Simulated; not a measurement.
# Si2Mg4O8, PBE: a self-consistent calculation at fixed positions

Program: an electronic-structure code (development build), plane waves with its own PAW datasets. The cell is strained, with displaced atoms. It was generated, and needn't be a real material.

## Input

Lengths are in Å, energies in eV and positions fractional. Keys for the starting density, mixing and convergence are left out.

```yaml
crystal:
  lattice:
    - [-0.073514, 5.78081, 0.005746]
    - [4.981246, -2.95465, 0.018844]
    - [-0.021047, -0.004866, -4.77951]
  atoms:
    - { symbol: Si, position: [0.326784, 0.684373, 0.091239] }
    - { symbol: Si, position: [0.649357, 0.369742, 0.888777] }
    - { symbol: Mg, position: [0.982822, 0.997597, 0.969571] }
    - { symbol: Mg, position: [0.484419, 0.99516, 0.493805] }
    - { symbol: Mg, position: [0.5226, 0.517826, 0.571665] }
    - { symbol: Mg, position: [0.989359, 0.500198, 0.483464] }
    - { symbol: O, position: [0.822672, 0.670794, 0.753572] }
    - { symbol: O, position: [0.167811, 0.355769, 0.196009] }
    - { symbol: O, position: [0.313619, 0.65638, 0.698415] }
    - { symbol: O, position: [0.680448, 0.339687, 0.216622] }
    - { symbol: O, position: [0.358107, 0.200728, 0.749743] }
    - { symbol: O, position: [0.192381, 0.825106, 0.188274] }
    - { symbol: O, position: [0.64933, 0.816999, 0.184771] }
    - { symbol: O, position: [0.856251, 0.208045, 0.757611] }
kpoints:
  mp_grid: { grid: [4, 4, 4], shift: [0.5, 0.5, 0.5] }
magnetization:
  spin_polarized: false
scf:
  occupations: { method: fermi_dirac }
  lower_state_search: "off"
hamiltonian:
  pseudopotentials: { kind: paw }
  xc: pbe
basis:
  ecutwfc: 420
```

## Result

- Free energy: -13518.0202 eV per cell, -965.5729 eV per atom (its zero depends on the PAW datasets)
- Energy extrapolated to zero smearing: -13518.0202 eV per cell
- Valence electrons: 96
- k-points at the start of the run: 32
- Spin: not polarised

Electrons near each atom are the smooth valence density's integral over a sphere (radii in Å: Si 1.40, Mg 1.40, O 0.95). The spheres may overlap, only waves up to 11 Å⁻¹ are summed, and the values aren't ionic charges.

| Atom | Electrons |
|---|---|
| Si 1 | 7.13 |
| Si 2 | 7.02 |
| Mg 3 | 9.92 |
| Mg 4 | 9.82 |
| Mg 5 | 11.17 |
| Mg 6 | 10.25 |
| O 7 | 6.00 |
| O 8 | 5.81 |
| O 9 | 5.88 |
| O 10 | 5.90 |
| O 11 | 5.97 |
| O 12 | 6.02 |
| O 13 | 5.84 |
| O 14 | 5.73 |

Long-wave Fourier components of the smooth valence density, as the integral over the cell of the density times exp(-iG·r), in electrons:

| h k l | d, Å | Re | Im |
|---|---|---|---|
| 1 -1 0 | 5.046 | -3.93 | 0.26 |
| 0 1 0 | 4.943 | -6.66 | 1.44 |
| 1 0 0 | 4.934 | -3.00 | 1.10 |
| 0 0 1 | 4.779 | -6.64 | 5.17 |
| 1 -1 1 | 3.475 | 17.7 | 9.29 |
| 1 -1 -1 | 3.466 | 12.9 | -6.22 |
| 0 1 -1 | 3.451 | 11.4 | 1.54 |
| 1 0 -1 | 3.444 | 16.1 | 2.42 |
| 1 0 1 | 3.422 | 11.2 | -0.39 |
| 0 1 1 | 3.421 | 16.5 | -3.03 |
| 1 -2 0 | 2.895 | 1.95 | -0.55 |
| 2 -1 0 | 2.890 | 1.62 | 6.60 |
| 1 1 0 | 2.832 | 1.30 | -3.17 |
| 2 -2 0 | 2.523 | 12.9 | 1.13 |

This state isn't known to be the ground state.
